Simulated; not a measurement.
# Ni4Zr2, r2SCAN: a self-consistent calculation at fixed positions

Program: an electronic-structure code (development build), plane waves with its own PAW datasets. The cell matches entry 1523432 of the Crystallography Open Database, at 1.030 times its volume per atom.

## Input

Lengths are in Å, energies in eV and positions fractional. Keys for the starting density, mixing and convergence are left out.

```yaml
crystal:
  lattice:
    - [0.0, 3.491459, 3.491459]
    - [3.491459, 0.0, 3.491459]
    - [3.491459, 3.491459, 0.0]
  atoms:
    - { symbol: Ni, position: [0.625, 0.625, 0.625] }
    - { symbol: Ni, position: [0.125, 0.625, 0.625] }
    - { symbol: Ni, position: [0.625, 0.625, 0.125] }
    - { symbol: Ni, position: [0.625, 0.125, 0.625] }
    - { symbol: Zr, position: [0.0, 0.0, 0.0] }
    - { symbol: Zr, position: [0.25, 0.25, 0.25] }
kpoints:
  mp_grid: { grid: [5, 5, 5], shift: [0.0, 0.0, 0.0] }
magnetization:
  spin_polarized: false
scf:
  occupations: { method: fermi_dirac, width: 0.0244 }
  lower_state_search: "off"
hamiltonian:
  pseudopotentials: { kind: paw }
  xc: r2scan
basis:
  ecutwfc: 500
```

## Result

- Free energy: -31773.5605 eV per cell, -5295.5934 eV per atom (its zero depends on the PAW datasets)
- Energy extrapolated to zero smearing: -31773.5577 eV per cell
- Valence electrons: 96
- k-points at the start of the run: 10
- Spin: not polarised

Electrons near each atom are the smooth valence density's integral over a sphere (radii in Å: Ni 1.38, Zr 1.40). The spheres may overlap, only waves up to 11 Å⁻¹ are summed, and the values aren't ionic charges.

| Atom | Electrons |
|---|---|
| Ni 1 | 17.98 |
| Ni 2 | 17.98 |
| Ni 3 | 17.98 |
| Ni 4 | 17.98 |
| Zr 5 | 9.92 |
| Zr 6 | 9.92 |

Long-wave Fourier components of the smooth valence density, as its integral over the cell times exp(-iG·r), in electrons:

| h k l | d, Å | Re | Im |
|---|---|---|---|
| 0 0 1 | 4.032 | -13.8 | 13.8 |
| 0 1 0 | 4.032 | -13.8 | 13.8 |
| 1 0 0 | 4.032 | -13.8 | 13.8 |
| 1 1 1 | 4.032 | -13.8 | -13.8 |
| 0 1 -1 | 2.469 | 8.97 | 0.00 |
| 1 0 -1 | 2.469 | 8.97 | 0.00 |
| 1 1 2 | 2.469 | 8.97 | 0.00 |
| 1 2 1 | 2.469 | 8.97 | 0.00 |
| 1 -1 0 | 2.469 | 8.97 | 0.00 |
| 2 1 1 | 2.469 | 8.97 | 0.00 |
| 0 1 2 | 2.105 | 18.9 | 18.9 |
| 0 2 1 | 2.105 | 18.9 | 18.9 |
| 1 0 2 | 2.105 | 18.9 | 18.9 |
| 1 1 -1 | 2.105 | 18.9 | -18.9 |

This state isn't known to be the ground state.
